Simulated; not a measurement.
# Ba2Mn2F7, r2SCAN with spin-orbit coupling: a self-consistent calculation at fixed positions

Program: an electronic-structure code (development build), plane waves with its own PAW datasets. The cell is a crystal's, with a point defect. It was generated, and needn't be a real material.

## Input

Lengths are in Å, energies in eV and positions fractional. Keys for the starting density, mixing and convergence are left out.

```yaml
crystal:
  lattice:
    - [4.212821, 0.004197, -0.009698]
    - [2.098902, -7.908602, 0.072225]
    - [0.013788, 0.061252, -6.19974]
  atoms:
    - { symbol: Ba, position: [0.893905, 0.314533, 0.492686] }
    - { symbol: Ba, position: [0.196159, 0.651384, 0.026942] }
    - { symbol: Mn, position: [0.488021, 0.161313, 0.957934] }
    - { symbol: Mn, position: [0.571882, 0.827855, 0.498621] }
    - { symbol: F, position: [0.32244, 0.340206, 0.304918] }
    - { symbol: F, position: [0.622292, 0.683384, 0.726941] }
    - { symbol: F, position: [0.262144, 0.39894, 0.767735] }
    - { symbol: F, position: [0.67675, 0.592609, 0.307094] }
    - { symbol: F, position: [0.413673, 0.086015, 0.676725] }
    - { symbol: F, position: [0.952491, 0.184497, 0.965114] }
    - { symbol: F, position: [0.04383, 0.864186, 0.473435] }
kpoints:
  mp_grid: { grid: [5, 3, 3], shift: [0.5, 0.5, 0.0] }
magnetization:
  noncollinear: true
  spin_orbit: true
scf:
  occupations: { method: fermi_dirac }
hamiltonian:
  pseudopotentials: { kind: paw_fr }
  xc: r2scan
basis:
  ecutwfc: 500
```

## Result

- Free energy: -25382.1575 eV per cell, -2307.4689 eV per atom (its zero depends on the PAW datasets)
- Energy extrapolated to zero smearing: -25381.9861 eV per cell
- Valence electrons: 99
- k-points at the start of the run: 23
- Spin: spinor wavefunctions, with every site's spin moment under 0.01 μB

Electrons near each atom are the smooth valence density's integral over a sphere (radii in Å: Ba 1.40, Mn 1.40, F 0.96). The spheres may overlap, only waves up to 11 Å⁻¹ are summed, and the values aren't ionic charges.

| Atom | Electrons |
|---|---|
| Ba 1 | 7.44 |
| Ba 2 | 7.30 |
| Mn 3 | 14.27 |
| Mn 4 | 14.39 |
| F 5 | 6.76 |
| F 6 | 6.77 |
| F 7 | 6.73 |
| F 8 | 6.73 |
| F 9 | 6.74 |
| F 10 | 6.71 |
| F 11 | 6.69 |

Long-wave Fourier components of the smooth valence density, as its integral over the cell times exp(-iG·r), in electrons:

| h k l | d, Å | Re | Im |
|---|---|---|---|
| 0 1 0 | 7.910 | 1.39 | -4.95 |
| 0 0 1 | 6.199 | -8.62 | 8.89 |
| 0 1 -1 | 4.926 | -6.58 | -28.5 |
| 0 1 1 | 4.833 | 3.01 | -12.9 |
| 1 0 0 | 4.073 | -20.7 | -2.43 |
| 1 1 0 | 4.069 | -18.7 | -1.04 |
| 0 2 0 | 3.955 | -21.6 | -4.45 |
| 1 0 1 | 3.419 | 5.24 | -16.1 |
| 1 1 -1 | 3.403 | 7.32 | 25.6 |
| 1 1 1 | 3.401 | 5.74 | 7.97 |
| 1 0 -1 | 3.389 | -1.71 | -1.80 |
| 0 2 -1 | 3.364 | -7.78 | -30.8 |
| 0 2 1 | 3.305 | 6.85 | -32.5 |
| 1 -1 0 | 3.294 | 7.44 | 3.97 |

A later search on this cell and these settings reached a state 712 meV per atom lower, so the state above isn't the ground state.
